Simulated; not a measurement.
# Ca2H2Lu2, r2SCAN: a self-consistent calculation at fixed positions

Program: an electronic-structure code (development build), plane waves with its own PAW datasets. The cell is a known structure type with other elements put in, at an estimated volume. It was generated, and needn't be a real material.

## Input

Lengths are in Å, energies in eV and positions fractional. Keys for the starting density, mixing and convergence are left out.

```yaml
crystal:
  lattice:
    - [3.788765, 0.0, 0.0]
    - [0.0, 3.788765, 0.0]
    - [0.0, 0.0, 6.750121]
  atoms:
    - { symbol: Ca, position: [0.0, 0.5, 0.146] }
    - { symbol: Ca, position: [0.5, 0.0, 0.854] }
    - { symbol: H, position: [0.0, 0.0, 0.0] }
    - { symbol: H, position: [0.5, 0.5, 0.0] }
    - { symbol: Lu, position: [0.0, 0.5, 0.695] }
    - { symbol: Lu, position: [0.5, 0.0, 0.305] }
kpoints:
  mp_grid: { grid: [5, 5, 3], shift: [0.0, 0.0, 0.5] }
magnetization:
  spin_polarized: false
scf:
  occupations: { method: fermi_dirac, width: 0.1256 }
  lower_state_search: "off"
hamiltonian:
  pseudopotentials: { kind: paw }
  xc: r2scan
basis:
  ecutwfc: 500
```

## Result

- Free energy: -33158.4808 eV per cell, -5526.4135 eV per atom (its zero depends on the PAW datasets)
- Energy extrapolated to zero smearing: -33158.3236 eV per cell
- Valence electrons: 72
- k-points at the start of the run: 12
- Spin: not polarised

Electrons near each atom are the smooth valence density's integral over a sphere (radii in Å: Ca 1.40, H 0.66, Lu 1.40). The spheres may overlap, only waves up to 11 Å⁻¹ are summed, and the values aren't ionic charges.

| Atom | Electrons |
|---|---|
| Ca 1 | 8.99 |
| Ca 2 | 8.99 |
| H 3 | 0.69 |
| H 4 | 0.69 |
| Lu 5 | 23.00 |
| Lu 6 | 23.00 |

Long-wave Fourier components of the smooth valence density, as its integral over the cell times exp(-iG·r), in electrons:

| h k l | d, Å | Re | Im |
|---|---|---|---|
| 0 0 1 | 6.750 | -3.14 | 0.00 |
| 0 0 2 | 3.375 | -29.7 | 0.00 |
| 0 1 1 | 3.304 | 0.00 | -24.3 |
| 0 1 -1 | 3.304 | 0.00 | 24.3 |
| 1 0 1 | 3.304 | 0.00 | 24.3 |
| 1 0 -1 | 3.304 | 0.00 | -24.3 |
| 1 1 0 | 2.679 | -40.7 | 0.00 |
| 1 -1 0 | 2.679 | -40.7 | 0.00 |
| 0 1 2 | 2.520 | 0.00 | 28.7 |
| 0 1 -2 | 2.520 | 0.00 | -28.7 |
| 1 0 2 | 2.520 | 0.00 | -28.7 |
| 1 0 -2 | 2.520 | 0.00 | 28.7 |
| 1 1 1 | 2.490 | 5.67 | 0.00 |
| 1 1 -1 | 2.490 | 5.67 | 0.00 |

This state isn't known to be the ground state.
